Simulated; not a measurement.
# Si2Co2Lu, PBE +U with spin-orbit coupling: a self-consistent calculation at fixed positions

Program: an electronic-structure code (development build), plane waves with its own PAW datasets. The cell is a known structure type with other elements put in, at an estimated volume. It was generated, and needn't be a real material.

## Input

Lengths are in Å, energies in eV and positions fractional. Keys for the starting density, mixing and convergence are left out.

```yaml
crystal:
  lattice:
    - [0.0, 3.914253, 0.0]
    - [3.914253, 0.0, 0.0]
    - [1.957127, 1.957127, -4.75875]
  atoms:
    - { symbol: Si, position: [0.375, 0.375, 0.25] }
    - { symbol: Si, position: [0.625, 0.625, 0.75] }
    - { symbol: Co, position: [0.75, 0.25, 0.5], spin: 3, spin_axis: [0.35551, 0.35551, -0.86442] }
    - { symbol: Co, position: [0.25, 0.75, 0.5], spin: -3, spin_axis: [0.35551, 0.35551, -0.86442] }
    - { symbol: Lu, position: [0.0, 0.0, 0.0] }
kpoints:
  mp_grid: { grid: [5, 5, 4], shift: [0.0, 0.0, 0.5] }
magnetization:
  noncollinear: true
  spin_orbit: true
scf:
  occupations: { method: fermi_dirac }
hamiltonian:
  pseudopotentials: { kind: paw_fr }
  xc: pbe
  hubbard:
    projectors: all-electron-ortho-atomic
    sites: [{ species: Co, l: d, u_eff: 3.66 }]
basis:
  ecutwfc: 420
```

## Result

- Free energy: -26272.7783 eV per cell, -5254.5557 eV per atom (its zero depends on the PAW datasets)
- Energy extrapolated to zero smearing: -26272.7591 eV per cell
- Valence electrons: 67
- k-points at the start of the run: 60
- Spin: spinor wavefunctions
- Total spin moment of the cell: about (0.0, 0.0, 0.0) μB

Electrons near each atom are the smooth valence density's integral over a sphere (radii in Å: Si 1.40, Co 1.39, Lu 1.40). The spheres may overlap, only waves up to 11 Å⁻¹ are summed, and the values aren't ionic charges. The spin moments are the program's own, under a smooth weight round each atom that overlaps its neighbours', so an atom can show some of a neighbour's spin and they needn't add up to the total.

| Atom | Electrons | Spin moment (x, y, z), μB |
|---|---|---|
| Si 1 | 3.86 | 0.00, 0.00, 0.00 |
| Si 2 | 3.86 | 0.00, 0.00, 0.00 |
| Co 3 | 17.09 | 0.93, 0.93, 0.12 |
| Co 4 | 17.09 | -0.93, -0.93, -0.12 |
| Lu 5 | 22.93 | 0.00, 0.00, 0.00 |

Eigenvalues of the Hubbard occupation matrices (spin and orbital together):

- Co 3 3d: 0.24 0.34 0.88 0.88 0.90 0.92 0.92 0.92 0.93 0.95
- Co 4 3d: 0.24 0.34 0.88 0.88 0.90 0.92 0.92 0.92 0.93 0.95

Long-wave Fourier components of the smooth valence density, as its integral over the cell times exp(-iG·r), in electrons:

| h k l | d, Å | Re | Im |
|---|---|---|---|
| 0 0 1 | 4.759 | -8.86 | 0.00 |
| 0 1 1 | 3.620 | 16.6 | 0.00 |
| 1 0 1 | 3.620 | 16.6 | 0.00 |
| 0 1 0 | 3.620 | 16.6 | 0.00 |
| 1 0 0 | 3.620 | 16.6 | 0.00 |
| 1 -1 0 | 2.768 | -6.20 | 0.00 |
| 1 1 1 | 2.768 | -6.19 | 0.00 |
| 0 1 2 | 2.465 | 15.8 | 0.00 |
| 1 0 2 | 2.465 | 15.8 | 0.00 |
| 0 1 -1 | 2.465 | 15.8 | 0.00 |
| 1 0 -1 | 2.465 | 15.8 | 0.00 |
| 1 1 2 | 2.393 | 36.7 | 0.00 |
| 1 -1 1 | 2.393 | 36.7 | 0.00 |
| 1 -1 -1 | 2.393 | 36.7 | 0.00 |

This state isn't known to be the ground state.
